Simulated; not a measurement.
# K2Al2F8, PBE: a self-consistent calculation at fixed positions

Program: an electronic-structure code (development build), plane waves with its own PAW datasets. The cell is strained, with displaced atoms. It was generated, and needn't be a real material.

## Input

Lengths are in Å, energies in eV and positions fractional. Keys for the starting density, mixing and convergence are left out.

```yaml
crystal:
  lattice:
    - [5.109178, 0.066822, -0.026784]
    - [0.066822, 5.113833, -0.019316]
    - [-0.032737, -0.023609, 6.237177]
  atoms:
    - { symbol: K, position: [0.012883, 0.509985, 0.508828] }
    - { symbol: K, position: [0.533089, 0.011768, 0.498885] }
    - { symbol: Al, position: [0.998037, 0.028843, 0.011053] }
    - { symbol: Al, position: [0.494396, 0.489096, 0.987994] }
    - { symbol: F, position: [0.300134, 0.792959, 0.998379] }
    - { symbol: F, position: [0.184814, 0.304303, 0.999949] }
    - { symbol: F, position: [0.674284, 0.163994, 0.00076] }
    - { symbol: F, position: [0.795588, 0.689728, 0.020553] }
    - { symbol: F, position: [0.984822, 0.974052, 0.282787] }
    - { symbol: F, position: [0.517901, 0.488499, 0.728111] }
    - { symbol: F, position: [0.016368, 0.989241, 0.707611] }
    - { symbol: F, position: [0.49441, 0.496448, 0.278555] }
kpoints:
  mp_grid: { grid: [4, 4, 3], shift: [0.5, 0.0, 0.5] }
magnetization:
  spin_polarized: false
scf:
  occupations: { method: fermi_dirac }
  lower_state_search: "off"
hamiltonian:
  pseudopotentials: { kind: paw }
  xc: pbe
basis:
  ecutwfc: 420
```

## Result

- Free energy: -10634.4322 eV per cell, -886.2027 eV per atom (its zero depends on the PAW datasets)
- Energy extrapolated to zero smearing: -10634.4322 eV per cell
- Valence electrons: 80
- k-points at the start of the run: 24
- Spin: not polarised

Electrons near each atom are the smooth valence density's integral over a sphere (radii in Å: K 1.40, Al 1.40, F 0.96). The spheres may overlap, only waves up to 11 Å⁻¹ are summed, and the values aren't ionic charges.

| Atom | Electrons |
|---|---|
| K 1 | 7.80 |
| K 2 | 7.81 |
| Al 3 | 4.42 |
| Al 4 | 4.87 |
| F 5 | 6.80 |
| F 6 | 6.83 |
| F 7 | 6.82 |
| F 8 | 6.77 |
| F 9 | 6.78 |
| F 10 | 6.82 |
| F 11 | 6.73 |
| F 12 | 6.76 |

Long-wave Fourier components of the smooth valence density, as the integral over the cell of the density times exp(-iG·r), in electrons:

| h k l | d, Å | Re | Im |
|---|---|---|---|
| 0 0 1 | 6.237 | 10.0 | -0.53 |
| 0 1 0 | 5.112 | 0.39 | 1.19 |
| 1 0 0 | 5.108 | -0.46 | 1.22 |
| 1 0 -1 | 3.972 | -2.79 | -0.91 |
| 0 1 -1 | 3.968 | -2.00 | 0.48 |
| 0 1 1 | 3.940 | 1.04 | 0.03 |
| 1 0 1 | 3.932 | -0.42 | -0.97 |
| 1 1 0 | 3.661 | 10.2 | 4.67 |
| 1 -1 0 | 3.567 | 10.8 | -0.44 |
| 1 1 -1 | 3.175 | 1.17 | -2.45 |
| 1 1 1 | 3.140 | 5.33 | -1.14 |
| 0 0 2 | 3.118 | 12.7 | -2.02 |
| 1 -1 -1 | 3.099 | 2.88 | 1.79 |
| 1 -1 1 | 3.094 | 5.30 | -0.33 |

This state isn't known to be the ground state.
